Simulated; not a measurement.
# Nd2Cu2O2S2, a composed functional: a self-consistent calculation at fixed positions

Program: an electronic-structure code (development build), plane waves with its own PAW datasets. The cell is strained, with displaced atoms. It was generated, and needn't be a real material.

## Input

Lengths are in Å, energies in eV and positions fractional. Keys for the starting density, mixing and convergence are left out.

```yaml
crystal:
  lattice:
    - [3.928295, -0.000361, 0.014866]
    - [-0.000361, 3.955751, -0.021025]
    - [0.031966, -0.045209, 8.38192]
  atoms:
    - { symbol: Nd, position: [0.247734, 0.246564, 0.147493] }
    - { symbol: Nd, position: [0.752617, 0.74362, 0.864233] }
    - { symbol: Cu, position: [0.259085, 0.737989, 0.497046] }
    - { symbol: Cu, position: [0.763732, 0.243162, 0.494441] }
    - { symbol: O, position: [0.262029, 0.739007, 0.007303] }
    - { symbol: O, position: [0.745248, 0.253759, 0.996072] }
    - { symbol: S, position: [0.260091, 0.256843, 0.669013] }
    - { symbol: S, position: [0.764503, 0.749012, 0.327271] }
kpoints:
  mp_grid: { grid: [5, 5, 2], shift: [0.5, 0.5, 0.0] }
magnetization:
  spin_polarized: false
scf:
  occupations: { method: methfessel_paxton, width: 0.1836 }
  lower_state_search: "off"
hamiltonian:
  pseudopotentials: { kind: paw }
  xc: { exchange: slater, correlation: lda }
basis:
  ecutwfc: 420
```

## Result

- Free energy: -30256.4565 eV per cell, -3782.0571 eV per atom (its zero depends on the PAW datasets)
- Energy extrapolated to zero smearing: -30256.4090 eV per cell
- Valence electrons: 90
- k-points at the start of the run: 26
- Spin: not polarised

Electrons near each atom are the smooth valence density's integral over a sphere (radii in Å: Nd 1.40, Cu 1.40, O 0.95, S 1.32). The spheres may overlap, only waves up to 11 Å⁻¹ are summed, and the values aren't ionic charges.

| Atom | Electrons |
|---|---|
| Nd 1 | 11.62 |
| Nd 2 | 11.69 |
| Cu 3 | 18.58 |
| Cu 4 | 18.58 |
| O 5 | 5.68 |
| O 6 | 5.68 |
| S 7 | 5.36 |
| S 8 | 5.39 |

Long-wave Fourier components of the smooth valence density, as its integral over the cell times exp(-iG·r), in electrons:

| h k l | d, Å | Re | Im |
|---|---|---|---|
| 0 0 1 | 8.381 | -14.4 | -1.73 |
| 0 0 2 | 4.191 | 35.1 | 1.70 |
| 0 1 0 | 3.956 | -1.35 | -0.06 |
| 1 0 0 | 3.928 | 0.31 | -0.04 |
| 0 1 -1 | 3.592 | 6.33 | 1.02 |
| 1 0 1 | 3.567 | -7.37 | 0.11 |
| 0 1 1 | 3.562 | -6.25 | 0.05 |
| 1 0 -1 | 3.547 | 5.62 | 1.06 |
| 0 1 -2 | 2.892 | 14.4 | 1.07 |
| 1 0 2 | 2.877 | -17.4 | 1.19 |
| 0 1 2 | 2.861 | -15.8 | 0.50 |
| 1 0 -2 | 2.855 | 16.9 | 0.37 |
| 0 0 3 | 2.794 | -25.6 | -1.19 |
| 1 -1 0 | 2.788 | -20.0 | 3.43 |

This state isn't known to be the ground state.
